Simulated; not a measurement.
# Sr2Pd2Bi2Li, a composed functional: a self-consistent calculation at fixed positions

Program: an electronic-structure code (development build), plane waves with its own PAW datasets. The cell is a crystal's, with a point defect. It was generated, and needn't be a real material.

## Input

Lengths are in Å, energies in eV and positions fractional. Keys for the starting density, mixing and convergence are left out.

```yaml
crystal:
  lattice:
    - [2.342321, 4.098157, 0.035592]
    - [-2.377679, 4.11857, 0.019523]
    - [0.029079, 0.057582, 8.80139]
  atoms:
    - { symbol: Sr, position: [0.323037, 0.326422, 0.259895] }
    - { symbol: Sr, position: [0.661757, 0.672621, 0.763815] }
    - { symbol: Pd, position: [0.00037, 0.982067, 0.006284] }
    - { symbol: Pd, position: [0.003824, 0.985205, 0.503121] }
    - { symbol: Bi, position: [0.331803, 0.349363, 0.748201] }
    - { symbol: Bi, position: [0.691172, 0.649048, 0.242858] }
    - { symbol: Li, position: [0.107478, 0.507332, 0.958877] }
kpoints:
  mp_grid: { grid: [5, 5, 2], shift: [0.5, 0.0, 0.5] }
magnetization:
  spin_polarized: false
scf:
  occupations: { method: fermi_dirac }
  lower_state_search: "off"
hamiltonian:
  pseudopotentials: { kind: paw }
  xc: { exchange: slater, correlation: none }
basis:
  ecutwfc: 420
```

## Result

- Free energy: -44039.5555 eV per cell, -6291.3651 eV per atom (its zero depends on the PAW datasets)
- Energy extrapolated to zero smearing: -44039.4845 eV per cell
- Valence electrons: 89
- k-points at the start of the run: 25
- Spin: not polarised

Electrons near each atom are the smooth valence density's integral over a sphere (radii in Å: Sr 1.40, Pd 1.40, Bi 1.40, Li 1.40). The spheres may overlap, only waves up to 11 Å⁻¹ are summed, and the values aren't ionic charges.

| Atom | Electrons |
|---|---|
| Sr 1 | 8.35 |
| Sr 2 | 8.36 |
| Pd 3 | 17.10 |
| Pd 4 | 16.95 |
| Bi 5 | 13.19 |
| Bi 6 | 13.06 |
| Li 7 | 4.11 |

Long-wave Fourier components of the smooth valence density, as its integral over the cell times exp(-iG·r), in electrons:

| h k l | d, Å | Re | Im |
|---|---|---|---|
| 0 0 1 | 8.801 | 3.34 | 0.38 |
| 0 0 2 | 4.400 | -3.75 | 0.18 |
| 0 1 0 | 4.108 | 7.97 | 2.96 |
| 1 1 0 | 4.108 | 9.81 | 4.35 |
| 1 0 0 | 4.077 | 15.1 | -1.42 |
| 1 1 1 | 3.741 | -9.49 | 1.69 |
| 0 1 1 | 3.724 | 3.17 | 0.83 |
| 0 1 -1 | 3.721 | -7.79 | 2.37 |
| 1 0 1 | 3.717 | 9.13 | -1.35 |
| 1 1 -1 | 3.704 | 5.87 | -0.21 |
| 1 0 -1 | 3.682 | -6.32 | 1.81 |
| 1 1 2 | 3.023 | 33.9 | 0.48 |
| 1 0 2 | 3.010 | 36.5 | -2.51 |
| 0 1 2 | 3.004 | 35.3 | 0.21 |

This state isn't known to be the ground state.
